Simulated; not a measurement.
# Ba3O6Zn3, a composed functional: a self-consistent calculation at fixed positions

Program: an electronic-structure code (development build), plane waves with its own PAW datasets. The cell is strained, with displaced atoms. It was generated, and needn't be a real material. It carries a charge of +1 e.

## Input

Lengths are in Å, energies in eV and positions fractional. Keys for the starting density, mixing and convergence are left out.

```yaml
crystal:
  lattice:
    - [5.70658, 0.005815, 0.005838]
    - [-2.848254, 4.969306, -0.000413]
    - [0.00668, 0.003311, 6.481444]
  atoms:
    - { symbol: Ba, position: [0.355181, 0.996286, 0.339343] }
    - { symbol: Ba, position: [0.984115, 0.337238, 0.665777] }
    - { symbol: Ba, position: [0.690387, 0.649371, 0.992523] }
    - { symbol: O, position: [0.690005, 0.091892, 0.028188] }
    - { symbol: O, position: [0.877597, 0.602565, 0.364693] }
    - { symbol: O, position: [0.453536, 0.321501, 0.683078] }
    - { symbol: O, position: [0.104849, 0.712863, 0.969658] }
    - { symbol: O, position: [0.604467, 0.868641, 0.62225] }
    - { symbol: O, position: [0.294248, 0.407448, 0.272958] }
    - { symbol: Zn, position: [0.443384, 0.01987, 0.824643] }
    - { symbol: Zn, position: [0.985024, 0.401824, 0.178974] }
    - { symbol: Zn, position: [0.564274, 0.585602, 0.47101] }
kpoints:
  mp_grid: { grid: [4, 4, 3], shift: [0.5, 0.0, 0.0] }
magnetization:
  spin_polarized: false
scf:
  occupations: { method: fermi_dirac, width: 0.0954 }
  lower_state_search: "off"
hamiltonian:
  pseudopotentials: { kind: paw }
  xc:
    exchange: { pbe: { weight: 1.0, kappa: 1.022, mu: 0.1523 } }
    correlation: pbesol
total_charge: 1
basis:
  ecutwfc: 420
```

## Result

- Free energy: -30970.0058 eV per cell, -2580.8338 eV per atom (its zero depends on the PAW datasets)
- Energy extrapolated to zero smearing: -30969.8934 eV per cell
- Valence electrons: 101
- k-points at the start of the run: 24
- Spin: not polarised

Electrons near each atom are the smooth valence density's integral over a sphere (radii in Å: Ba 1.40, O 0.95, Zn 1.40). The spheres may overlap, only waves up to 11 Å⁻¹ are summed, and the values aren't ionic charges.

| Atom | Electrons |
|---|---|
| Ba 1 | 7.45 |
| Ba 2 | 7.41 |
| Ba 3 | 7.55 |
| O 4 | 5.67 |
| O 5 | 5.66 |
| O 6 | 5.65 |
| O 7 | 5.64 |
| O 8 | 5.68 |
| O 9 | 5.67 |
| Zn 10 | 12.04 |
| Zn 11 | 11.97 |
| Zn 12 | 12.61 |

Long-wave Fourier components of the smooth valence density, as the integral over the cell of the density times exp(-iG·r), in electrons:

| h k l | d, Å | Re | Im |
|---|---|---|---|
| 0 0 1 | 6.481 | -1.12 | -2.29 |
| 0 1 0 | 4.972 | -12.1 | -0.31 |
| 1 0 0 | 4.954 | -13.7 | 5.09 |
| 1 -1 0 | 4.945 | -11.8 | -0.49 |
| 0 1 1 | 3.947 | 9.71 | 15.2 |
| 0 1 -1 | 3.943 | 8.84 | -18.3 |
| 1 0 1 | 3.940 | 9.31 | -15.2 |
| 1 -1 1 | 3.934 | -15.5 | -3.82 |
| 1 0 -1 | 3.932 | 12.0 | 15.8 |
| 1 -1 -1 | 3.929 | -19.5 | -0.05 |
| 0 0 2 | 3.241 | -1.47 | 1.71 |
| 1 1 0 | 2.869 | -21.0 | -6.34 |
| 1 -2 0 | 2.864 | -23.5 | -9.74 |
| 2 -1 0 | 2.853 | -20.2 | 6.69 |

This state isn't known to be the ground state.
